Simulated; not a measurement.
# P4Zr3PrPd4, PBE: a self-consistent calculation at fixed positions

Program: an electronic-structure code (development build), plane waves with its own PAW datasets. The cell is a crystal's, with a point defect. It was generated, and needn't be a real material.

## Input

Lengths are in Å, energies in eV and positions fractional. Keys for the starting density, mixing and convergence are left out.

```yaml
crystal:
  lattice:
    - [6.588394, -0.001, -0.005007]
    - [-0.000629, 4.149483, -0.000161]
    - [-0.005783, -0.000295, 7.613614]
  atoms:
    - { symbol: P, position: [0.302412, 0.242178, 0.097006] }
    - { symbol: P, position: [0.234152, 0.767721, 0.621233] }
    - { symbol: P, position: [0.744924, 0.267741, 0.420459] }
    - { symbol: P, position: [0.716343, 0.766537, 0.880165] }
    - { symbol: Zr, position: [0.516533, 0.210098, 0.689461] }
    - { symbol: Zr, position: [0.927877, 0.713584, 0.178675] }
    - { symbol: Pr, position: [0.018809, 0.232807, 0.826056] }
    - { symbol: Zr, position: [0.482626, 0.757329, 0.304296] }
    - { symbol: Pd, position: [0.684982, 0.256036, 0.074625] }
    - { symbol: Pd, position: [0.846765, 0.758519, 0.571405] }
    - { symbol: Pd, position: [0.194792, 0.290871, 0.460205] }
    - { symbol: Pd, position: [0.351225, 0.822375, 0.942085] }
kpoints:
  mp_grid: { grid: [3, 4, 3], shift: [0.5, 0.5, 0.0] }
magnetization:
  spin_polarized: false
scf:
  occupations: { method: fermi_dirac }
  lower_state_search: "off"
hamiltonian:
  pseudopotentials: { kind: paw }
  xc: pbe
basis:
  ecutwfc: 420
```

## Result

- Free energy: -50410.0428 eV per cell, -4200.8369 eV per atom (its zero depends on the PAW datasets)
- Energy extrapolated to zero smearing: -50409.7511 eV per cell
- Valence electrons: 141
- k-points at the start of the run: 18
- Spin: not polarised

Electrons near each atom are the smooth valence density's integral over a sphere (radii in Å: P 1.39, Zr 1.40, Pr 1.40, Pd 1.40). The spheres may overlap, only waves up to 11 Å⁻¹ are summed, and the values aren't ionic charges.

| Atom | Electrons |
|---|---|
| P 1 | 4.98 |
| P 2 | 4.87 |
| P 3 | 4.76 |
| P 4 | 4.90 |
| Zr 5 | 10.13 |
| Zr 6 | 10.01 |
| Pr 7 | 10.63 |
| Zr 8 | 9.99 |
| Pd 9 | 17.59 |
| Pd 10 | 17.50 |
| Pd 11 | 17.44 |
| Pd 12 | 17.75 |

Long-wave Fourier components of the smooth valence density, as its integral over the cell times exp(-iG·r), in electrons:

| h k l | d, Å | Re | Im |
|---|---|---|---|
| 0 0 1 | 7.614 | 1.30 | 3.19 |
| 1 0 0 | 6.588 | -3.60 | 3.15 |
| 1 0 -1 | 4.986 | -18.4 | 0.56 |
| 1 0 1 | 4.978 | -9.83 | 7.59 |
| 0 1 0 | 4.149 | 4.77 | -1.08 |
| 0 0 2 | 3.807 | 21.1 | -6.52 |
| 0 1 -1 | 3.644 | 6.23 | -7.59 |
| 0 1 1 | 3.643 | 7.47 | 7.44 |
| 1 -1 0 | 3.512 | -3.30 | -3.48 |
| 1 1 0 | 3.511 | -10.2 | -1.38 |
| 1 0 -2 | 3.298 | -23.5 | -1.94 |
| 2 0 0 | 3.294 | -11.2 | 10.2 |
| 1 0 2 | 3.294 | 27.3 | -9.02 |
| 1 -1 -1 | 3.190 | -32.8 | -4.27 |

This state isn't known to be the ground state.
